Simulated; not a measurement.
# ErHg, a composed functional: a self-consistent calculation at fixed positions

Program: an electronic-structure code (development build), plane waves with its own PAW datasets. The cell is a known structure type with other elements put in, at an estimated volume. It was generated, and needn't be a real material.

## Input

Lengths are in Å, energies in eV and positions fractional. Keys for the starting density, mixing and convergence are left out.

```yaml
crystal:
  lattice:
    - [3.623134, 0.0, 0.0]
    - [0.0, 3.623134, 0.0]
    - [0.0, 0.0, 3.623134]
  atoms:
    - { symbol: Er, position: [0.5, 0.5, 0.5] }
    - { symbol: Hg, position: [0.0, 0.0, 0.0] }
kpoints:
  mp_grid: { grid: [5, 5, 5], shift: [0.5, 0.5, 0.5] }
magnetization:
  spin_polarized: false
scf:
  occupations: { method: fermi_dirac }
  lower_state_search: standard
hamiltonian:
  pseudopotentials: { kind: paw }
  xc: { exchange: r2scan, correlation: pbesol }
basis:
  ecutwfc: 500
```

## Result

- Free energy: -25951.0719 eV per cell, -12975.5360 eV per atom (its zero depends on the PAW datasets)
- Energy extrapolated to zero smearing: -25950.8882 eV per cell
- Valence electrons: 42
- k-points at the start of the run: 63 (the crystal's symmetry wasn't imposed)
- Spin: not polarised

Electrons near each atom are the smooth valence density's integral over a sphere (radii in Å: Er 1.40, Hg 1.40). The spheres may overlap, only waves up to 11 Å⁻¹ are summed, and the values aren't ionic charges.

| Atom | Electrons |
|---|---|
| Er 1 | 20.00 |
| Hg 2 | 18.78 |

Long-wave Fourier components of the smooth valence density, as its integral over the cell times exp(-iG·r), in electrons:

| h k l | d, Å | Re | Im |
|---|---|---|---|
| 0 0 1 | 3.623 | -1.79 | 0.00 |
| 0 1 0 | 3.623 | -1.79 | 0.00 |
| 1 0 0 | 3.623 | -1.79 | 0.00 |
| 0 1 1 | 2.562 | 23.7 | 0.00 |
| 0 1 -1 | 2.562 | 23.7 | 0.00 |
| 1 0 1 | 2.562 | 23.7 | 0.00 |
| 1 0 -1 | 2.562 | 23.7 | 0.00 |
| 1 1 0 | 2.562 | 23.7 | 0.00 |
| 1 -1 0 | 2.562 | 23.7 | 0.00 |
| 1 1 1 | 2.092 | -2.66 | 0.00 |
| 1 1 -1 | 2.092 | -2.66 | 0.00 |
| 1 -1 1 | 2.092 | -2.66 | 0.00 |
| 1 -1 -1 | 2.092 | -2.66 | 0.00 |
| 0 0 2 | 1.812 | 15.6 | 0.00 |

This state isn't known to be the ground state.
